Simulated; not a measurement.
# TaS2, a composed functional: a self-consistent calculation at fixed positions

Program: an electronic-structure code (development build), plane waves with its own PAW datasets. The cell matches entry 1537360 of the Crystallography Open Database, at 1.001 times its volume per atom.

## Input

Lengths are in Å, energies in eV and positions fractional. Keys for the starting density, mixing and convergence are left out.

```yaml
crystal:
  lattice:
    - [3.35067782, 0.0, 0.0]
    - [-1.67533891, 2.90177701, 0.0]
    - [0.0, 0.0, 5.86118569]
  atoms:
    - { symbol: Ta, position: [0.0, 0.0, 0.0] }
    - { symbol: S, position: [0.3333, 0.6667, 0.25] }
    - { symbol: S, position: [0.6667, 0.3333, 0.75] }
kpoints:
  mp_grid: { grid: [6, 6, 3], shift: [0.0, 0.0, 0.5] }
magnetization:
  spin_polarized: false
scf:
  occupations: { method: methfessel_paxton, width: 0.0115 }
  lower_state_search: "off"
hamiltonian:
  pseudopotentials: { kind: paw }
  xc:
    exchange: { pbe: { weight: 1.0, kappa: 0.469, mu: 0.2489 } }
    correlation: pbe
basis:
  ecutwfc: 420
```

## Result

- Free energy: -11761.1073 eV per cell, -3920.3691 eV per atom (its zero depends on the PAW datasets)
- Energy extrapolated to zero smearing: -11761.1072 eV per cell
- Valence electrons: 25
- k-points at the start of the run: 34
- Spin: not polarised

Electrons near each atom are the smooth valence density's integral over a sphere (radii in Å: Ta 1.40, S 1.32). The spheres may overlap, only waves up to 11 Å⁻¹ are summed, and the values aren't ionic charges.

| Atom | Electrons |
|---|---|
| Ta 1 | 11.46 |
| S 2 | 5.54 |
| S 3 | 5.54 |

Long-wave Fourier components of the smooth valence density, as its integral over the cell times exp(-iG·r), in electrons:

| h k l | d, Å | Re | Im |
|---|---|---|---|
| 0 0 1 | 5.861 | 10.5 | 0.00 |
| 0 0 2 | 2.931 | 1.28 | 0.00 |
| 1 0 0 | 2.902 | 3.82 | 0.00 |
| 0 1 0 | 2.902 | 3.82 | 0.00 |
| 1 -1 0 | 2.902 | 3.81 | 0.00 |
| 1 0 1 | 2.600 | 1.96 | 0.00 |
| 1 0 -1 | 2.600 | 8.82 | 0.00 |
| 0 1 1 | 2.600 | 8.82 | 0.00 |
| 0 1 -1 | 2.600 | 1.96 | 0.00 |
| 1 -1 1 | 2.600 | 8.82 | 0.00 |
| 1 -1 -1 | 2.600 | 1.96 | 0.00 |
| 1 0 2 | 2.062 | 4.50 | 0.00 |
| 1 0 -2 | 2.062 | 4.72 | 0.00 |
| 0 1 2 | 2.062 | 4.72 | 0.00 |

This state isn't known to be the ground state.
